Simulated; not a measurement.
# F4Hg8, PBE: a self-consistent calculation at fixed positions

Program: an electronic-structure code (development build), plane waves with its own PAW datasets. The cell is a known structure type with other elements put in, then strained and with its atoms displaced. It was generated, and needn't be a real material.

## Input

Lengths are in Å, energies in eV and positions fractional. Keys for the starting density, mixing and convergence are left out.

```yaml
crystal:
  lattice:
    - [6.079557, -0.048538, 0.129166]
    - [-0.048538, 6.33482, 0.03133]
    - [0.129166, 0.03133, 6.198178]
  atoms:
    - { symbol: F, position: [0.96393, 0.991154, 0.051285] }
    - { symbol: F, position: [0.514168, 0.974347, 0.504352] }
    - { symbol: F, position: [0.508993, 0.4894, 0.990911] }
    - { symbol: F, position: [0.023014, 0.49949, 0.486703] }
    - { symbol: Hg, position: [0.373578, 0.344216, 0.409683] }
    - { symbol: Hg, position: [0.143393, 0.663758, 0.882716] }
    - { symbol: Hg, position: [0.849824, 0.130114, 0.659855] }
    - { symbol: Hg, position: [0.629765, 0.890391, 0.17358] }
    - { symbol: Hg, position: [0.611532, 0.620002, 0.636991] }
    - { symbol: Hg, position: [0.900947, 0.372945, 0.12018] }
    - { symbol: Hg, position: [0.15062, 0.829255, 0.346094] }
    - { symbol: Hg, position: [0.361958, 0.175889, 0.864043] }
kpoints:
  mp_grid: { grid: [3, 3, 3], shift: [0.0, 0.0, 0.0] }
magnetization:
  spin_polarized: false
scf:
  occupations: { method: fermi_dirac }
  lower_state_search: "off"
hamiltonian:
  pseudopotentials: { kind: paw }
  xc: pbe
basis:
  ecutwfc: 420
```

## Result

- Free energy: -113735.1759 eV per cell, -9477.9313 eV per atom (its zero depends on the PAW datasets)
- Energy extrapolated to zero smearing: -113735.0987 eV per cell
- Valence electrons: 188
- k-points at the start of the run: 14
- Spin: not polarised

Electrons near each atom are the smooth valence density's integral over a sphere (radii in Å: F 0.96, Hg 1.40). The spheres may overlap, only waves up to 11 Å⁻¹ are summed, and the values aren't ionic charges.

| Atom | Electrons |
|---|---|
| F 1 | 6.66 |
| F 2 | 6.66 |
| F 3 | 6.64 |
| F 4 | 6.63 |
| Hg 5 | 18.50 |
| Hg 6 | 18.50 |
| Hg 7 | 18.46 |
| Hg 8 | 18.49 |
| Hg 9 | 18.48 |
| Hg 10 | 18.47 |
| Hg 11 | 18.46 |
| Hg 12 | 18.49 |

Long-wave Fourier components of the smooth valence density, as its integral over the cell times exp(-iG·r), in electrons:

| h k l | d, Å | Re | Im |
|---|---|---|---|
| 0 1 0 | 6.334 | -2.21 | -1.08 |
| 0 0 1 | 6.194 | -0.53 | -0.33 |
| 1 0 0 | 6.075 | -3.58 | -3.95 |
| 0 1 1 | 4.452 | 9.66 | -7.66 |
| 1 0 1 | 4.431 | 10.6 | -6.02 |
| 1 -1 0 | 4.420 | -4.57 | 3.90 |
| 0 1 -1 | 4.405 | -7.94 | 4.46 |
| 1 1 0 | 4.350 | 2.05 | 10.7 |
| 1 0 -1 | 4.248 | 12.2 | 6.33 |
| 1 -1 1 | 3.638 | -9.41 | 7.92 |
| 1 1 1 | 3.624 | -5.69 | 8.18 |
| 1 -1 -1 | 3.559 | -12.0 | -12.1 |
| 1 1 -1 | 3.499 | -3.79 | -9.31 |
| 0 2 0 | 3.167 | -1.53 | 3.98 |

This state isn't known to be the ground state.
